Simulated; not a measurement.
# Se6Al4, PBE: a self-consistent calculation at fixed positions

Program: an electronic-structure code (development build), plane waves with its own PAW datasets. The cell matches entry 2310488 of the Crystallography Open Database, at 1.023 times its volume per atom.

## Input

Lengths are in Å, energies in eV and positions fractional. Keys for the starting density, mixing and convergence are left out.

```yaml
crystal:
  lattice:
    - [0.0, 6.780922, 0.0]
    - [5.884188, -3.390461, 0.0]
    - [3.809629, 0.0, -6.315306]
  atoms:
    - { symbol: Se, position: [0.75, 0.3334, 0.0] }
    - { symbol: Se, position: [0.5834, 0.3334, 0.5] }
    - { symbol: Se, position: [0.0833, 0.0, 0.0] }
    - { symbol: Se, position: [0.9167, 0.0, 0.5] }
    - { symbol: Se, position: [0.4166, 0.6666, 0.0] }
    - { symbol: Se, position: [0.25, 0.6666, 0.5] }
    - { symbol: Al, position: [0.4583, 0.0832, 0.875] }
    - { symbol: Al, position: [0.6249, 0.0832, 0.375] }
    - { symbol: Al, position: [0.125, 0.4166, 0.875] }
    - { symbol: Al, position: [0.2916, 0.4166, 0.375] }
kpoints:
  mp_grid: { grid: [3, 4, 3], shift: [0.0, 0.5, 0.5] }
magnetization:
  spin_polarized: false
scf:
  occupations: { method: fermi_dirac }
  lower_state_search: "off"
hamiltonian:
  pseudopotentials: { kind: paw }
  xc: pbe
basis:
  ecutwfc: 420
```

## Result

- Free energy: -34972.4388 eV per cell, -3497.2439 eV per atom (its zero depends on the PAW datasets)
- Energy extrapolated to zero smearing: -34972.4387 eV per cell
- Valence electrons: 108
- k-points at the start of the run: 18
- Spin: not polarised

Electrons near each atom are the smooth valence density's integral over a sphere (radii in Å: Se 1.40, Al 1.40). The spheres may overlap, only waves up to 11 Å⁻¹ are summed, and the values aren't ionic charges.

| Atom | Electrons |
|---|---|
| Se 1 | 15.21 |
| Se 2 | 15.21 |
| Se 3 | 15.06 |
| Se 4 | 15.06 |
| Se 5 | 15.20 |
| Se 6 | 15.20 |
| Al 7 | 2.28 |
| Al 8 | 2.28 |
| Al 9 | 2.28 |
| Al 10 | 2.28 |

Long-wave Fourier components of the smooth valence density, as its integral over the cell times exp(-iG·r), in electrons:

| h k l | d, Å | Re | Im |
|---|---|---|---|
| 1 0 0 | 5.626 | -1.85 | -2.16 |
| 1 -1 0 | 5.626 | -1.85 | 2.16 |
| 0 1 0 | 5.038 | 0.29 | -3.11 |
| 1 0 1 | 4.973 | 1.48 | -0.20 |
| 1 -1 -1 | 4.973 | -1.48 | -0.20 |
| 1 0 -1 | 3.704 | -0.04 | -0.86 |
| 1 -1 1 | 3.704 | 0.04 | -0.86 |
| 0 1 2 | 3.658 | 1.64 | -0.02 |
| 1 1 1 | 3.395 | -0.02 | -36.8 |
| 1 -2 -1 | 3.395 | 0.02 | -36.8 |
| 2 -1 0 | 3.390 | 36.8 | 0.00 |
| 1 0 2 | 3.171 | 0.47 | -0.59 |
| 1 -1 -2 | 3.171 | 0.47 | 0.59 |
| 0 0 2 | 3.158 | 67.8 | 2.32 |

This state isn't known to be the ground state.
